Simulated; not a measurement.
# K3Au3Ru2, PBEsol: a self-consistent calculation at fixed positions

Program: an electronic-structure code (development build), plane waves with its own PAW datasets. The cell is a known structure type with other elements put in, at an estimated volume. It was generated, and needn't be a real material.

## Input

Lengths are in Å, energies in eV and positions fractional. Keys for the starting density, mixing and convergence are left out.

```yaml
crystal:
  lattice:
    - [5.97241819, 0.0, 0.0]
    - [-2.9862091, 5.17227069, 0.0]
    - [-2.9862091, 1.72409057, 6.91225033]
  atoms:
    - { symbol: K, position: [0.5, 0.5, 0.5] }
    - { symbol: Au, position: [0.5, 0.0, 0.0] }
    - { symbol: Au, position: [0.0, 0.5, 0.0] }
    - { symbol: Au, position: [0.5, 0.5, 0.0] }
    - { symbol: Ru, position: [0.2423, 0.7577, 0.7269] }
    - { symbol: Ru, position: [0.7577, 0.2423, 0.2731] }
    - { symbol: K, position: [0.0807, 0.9193, 0.2421] }
    - { symbol: K, position: [0.9193, 0.0807, 0.7579] }
kpoints:
  mp_grid: { grid: [4, 4, 3], shift: [0.5, 0.5, 0.5] }
magnetization:
  spin_polarized: false
scf:
  occupations: { method: fermi_dirac }
  lower_state_search: "off"
hamiltonian:
  pseudopotentials: { kind: paw }
  xc: pbesol
basis:
  ecutwfc: 420
```

## Result

- Free energy: -55196.1376 eV per cell, -6899.5172 eV per atom (its zero depends on the PAW datasets)
- Energy extrapolated to zero smearing: -55195.8994 eV per cell
- Valence electrons: 116
- k-points at the start of the run: 16
- Spin: not polarised

Electrons near each atom are the smooth valence density's integral over a sphere (radii in Å: K 1.40, Au 1.40, Ru 1.40). The spheres may overlap, only waves up to 11 Å⁻¹ are summed, and the values aren't ionic charges.

| Atom | Electrons |
|---|---|
| K 1 | 7.82 |
| Au 2 | 17.88 |
| Au 3 | 17.88 |
| Au 4 | 17.88 |
| Ru 5 | 15.01 |
| Ru 6 | 15.01 |
| K 7 | 7.88 |
| K 8 | 7.88 |

Long-wave Fourier components of the smooth valence density, as its integral over the cell times exp(-iG·r), in electrons:

| h k l | d, Å | Re | Im |
|---|---|---|---|
| 0 0 1 | 6.912 | 40.7 | 0.00 |
| 0 1 0 | 5.019 | -9.36 | 0.00 |
| 1 0 0 | 5.019 | -9.36 | 0.00 |
| 1 -1 -1 | 5.019 | -9.35 | 0.00 |
| 0 1 1 | 4.628 | -27.0 | 0.00 |
| 1 0 -1 | 4.628 | -27.0 | 0.00 |
| 1 -1 0 | 4.628 | -27.0 | 0.00 |
| 0 1 -1 | 3.662 | 9.22 | 0.00 |
| 1 0 1 | 3.662 | 9.22 | 0.00 |
| 1 -1 -2 | 3.662 | 9.22 | 0.00 |
| 0 0 2 | 3.456 | 12.6 | 0.00 |
| 1 -1 1 | 3.236 | -21.7 | 0.00 |
| 0 1 2 | 3.236 | -21.7 | 0.00 |
| 1 0 -2 | 3.236 | -21.7 | 0.00 |

This state isn't known to be the ground state.
